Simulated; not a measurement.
# S4CdAl2, a composed functional: a self-consistent calculation at fixed positions

Program: an electronic-structure code (development build), plane waves with its own PAW datasets. The cell matches entry 1537364 of the Crystallography Open Database, at 1.037 times its volume per atom.

## Input

Lengths are in Å, energies in eV and positions fractional. Keys for the starting density, mixing and convergence are left out.

```yaml
crystal:
  lattice:
    - [0.0, 5.631392, 0.0]
    - [5.631392, 0.0, 0.0]
    - [2.815696, 2.815696, -5.222499]
  atoms:
    - { symbol: S, position: [0.37, 0.38, 0.74] }
    - { symbol: S, position: [0.62, 0.11, 0.26] }
    - { symbol: S, position: [0.89, 0.88, 0.74] }
    - { symbol: S, position: [0.12, 0.63, 0.26] }
    - { symbol: Cd, position: [0.5, 0.5, 0.0] }
    - { symbol: Al, position: [0.75, 0.25, 0.5] }
    - { symbol: Al, position: [0.0, 0.0, 0.0] }
kpoints:
  mp_grid: { grid: [4, 4, 4], shift: [0.0, 0.0, 0.5] }
magnetization:
  spin_polarized: false
scf:
  occupations: { method: fermi_dirac }
  lower_state_search: "off"
hamiltonian:
  pseudopotentials: { kind: paw }
  xc: { exchange: r2scan, correlation: pbe }
basis:
  ecutwfc: 500
```

## Result

- Free energy: -12980.0039 eV per cell, -1854.2863 eV per atom (its zero depends on the PAW datasets)
- Energy extrapolated to zero smearing: -12980.0039 eV per cell
- Valence electrons: 50
- k-points at the start of the run: 12
- Spin: not polarised

Electrons near each atom are the smooth valence density's integral over a sphere (radii in Å: S 1.32, Cd 1.40, Al 1.40). The spheres may overlap, only waves up to 11 Å⁻¹ are summed, and the values aren't ionic charges.

| Atom | Electrons |
|---|---|
| S 1 | 5.42 |
| S 2 | 5.42 |
| S 3 | 5.42 |
| S 4 | 5.42 |
| Cd 5 | 18.88 |
| Al 6 | 2.04 |
| Al 7 | 2.05 |

Long-wave Fourier components of the smooth valence density, as its integral over the cell times exp(-iG·r), in electrons:

| h k l | d, Å | Re | Im |
|---|---|---|---|
| 0 0 1 | 5.223 | 16.0 | 0.00 |
| 0 1 0 | 4.957 | -15.0 | -0.99 |
| 0 1 1 | 4.957 | -15.0 | 0.99 |
| 1 0 0 | 4.957 | -15.0 | 0.99 |
| 1 0 1 | 4.957 | -15.0 | -0.99 |
| 1 1 1 | 3.982 | 15.5 | 0.00 |
| 1 -1 0 | 3.982 | 15.5 | 0.00 |
| 1 1 0 | 3.167 | 14.9 | 11.7 |
| 1 1 2 | 3.167 | 14.9 | -11.7 |
| 1 -1 1 | 3.167 | 14.9 | 11.7 |
| 1 -1 -1 | 3.167 | 14.9 | -11.7 |
| 0 1 2 | 2.961 | -13.3 | -0.42 |
| 0 1 -1 | 2.961 | -13.3 | 0.42 |
| 1 0 2 | 2.961 | -13.3 | 0.42 |

This state isn't known to be the ground state.
